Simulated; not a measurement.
# CrF3Rb, PBEsol +U with spin-orbit coupling: a self-consistent calculation at fixed positions

Program: an electronic-structure code (development build), plane waves with its own PAW datasets. The cell is a known structure type with other elements put in, at an estimated volume. It was generated, and needn't be a real material.

## Input

Lengths are in Å, energies in eV and positions fractional. Keys for the starting density, mixing and convergence are left out.

```yaml
crystal:
  lattice:
    - [4.23224584, 0.0, 0.0]
    - [0.0, 4.23224584, 0.0]
    - [0.0, 0.0, 4.23224584]
  atoms:
    - { symbol: Cr, position: [0.0, 0.0, 0.0] }
    - { symbol: F, position: [0.5, 0.0, 0.0] }
    - { symbol: F, position: [0.0, 0.5, 0.0] }
    - { symbol: F, position: [0.0, 0.0, 0.5] }
    - { symbol: Rb, position: [0.5, 0.5, 0.5] }
kpoints:
  mp_grid: { grid: [4, 4, 4], shift: [0.5, 0.5, 0.5] }
magnetization:
  noncollinear: true
  spin_orbit: true
scf:
  occupations: { method: fermi_dirac }
hamiltonian:
  pseudopotentials: { kind: paw_fr }
  xc: pbesol
  hubbard:
    projectors: all-electron-ortho-atomic
    sites: [{ species: Cr, l: d, u_eff: 4.13 }]
basis:
  ecutwfc: 420
```

## Result

- Free energy: -8968.1277 eV per cell, -1793.6255 eV per atom (its zero depends on the PAW datasets)
- Energy extrapolated to zero smearing: -8968.1277 eV per cell
- Valence electrons: 44
- k-points at the start of the run: 4
- Spin: spinor wavefunctions, with every site's spin moment under 0.01 μB

Electrons near each atom are the smooth valence density's integral over a sphere (radii in Å: Cr 1.40, F 0.96, Rb 1.40). The spheres may overlap, only waves up to 11 Å⁻¹ are summed, and the values aren't ionic charges.

| Atom | Electrons |
|---|---|
| Cr 1 | 13.13 |
| F 2 | 6.70 |
| F 3 | 6.70 |
| F 4 | 6.70 |
| Rb 5 | 7.46 |

Eigenvalues of the Hubbard occupation matrices (spin and orbital together):

- Cr 1 3d: 0.05 0.05 0.11 0.11 0.11 0.11 0.99 0.99 0.99 0.99

Long-wave Fourier components of the smooth valence density, as the integral over the cell of the density times exp(-iG·r), in electrons:

| h k l | d, Å | Re | Im |
|---|---|---|---|
| 0 0 1 | 4.232 | 11.4 | 0.00 |
| 0 1 0 | 4.232 | 11.4 | 0.00 |
| 1 0 0 | 4.232 | 11.4 | 0.00 |
| 0 1 1 | 2.993 | 7.94 | 0.00 |
| 0 1 -1 | 2.993 | 7.94 | 0.00 |
| 1 0 1 | 2.993 | 7.94 | 0.00 |
| 1 0 -1 | 2.993 | 7.94 | 0.00 |
| 1 1 0 | 2.993 | 7.94 | 0.00 |
| 1 -1 0 | 2.993 | 7.94 | 0.00 |
| 1 1 1 | 2.443 | -9.35 | 0.00 |
| 1 1 -1 | 2.443 | -9.35 | 0.00 |
| 1 -1 1 | 2.443 | -9.35 | 0.00 |
| 1 -1 -1 | 2.443 | -9.35 | 0.00 |
| 0 0 2 | 2.116 | 21.9 | 0.00 |

A later search on this cell and these settings reached a lower state, so the state above isn't the ground state.
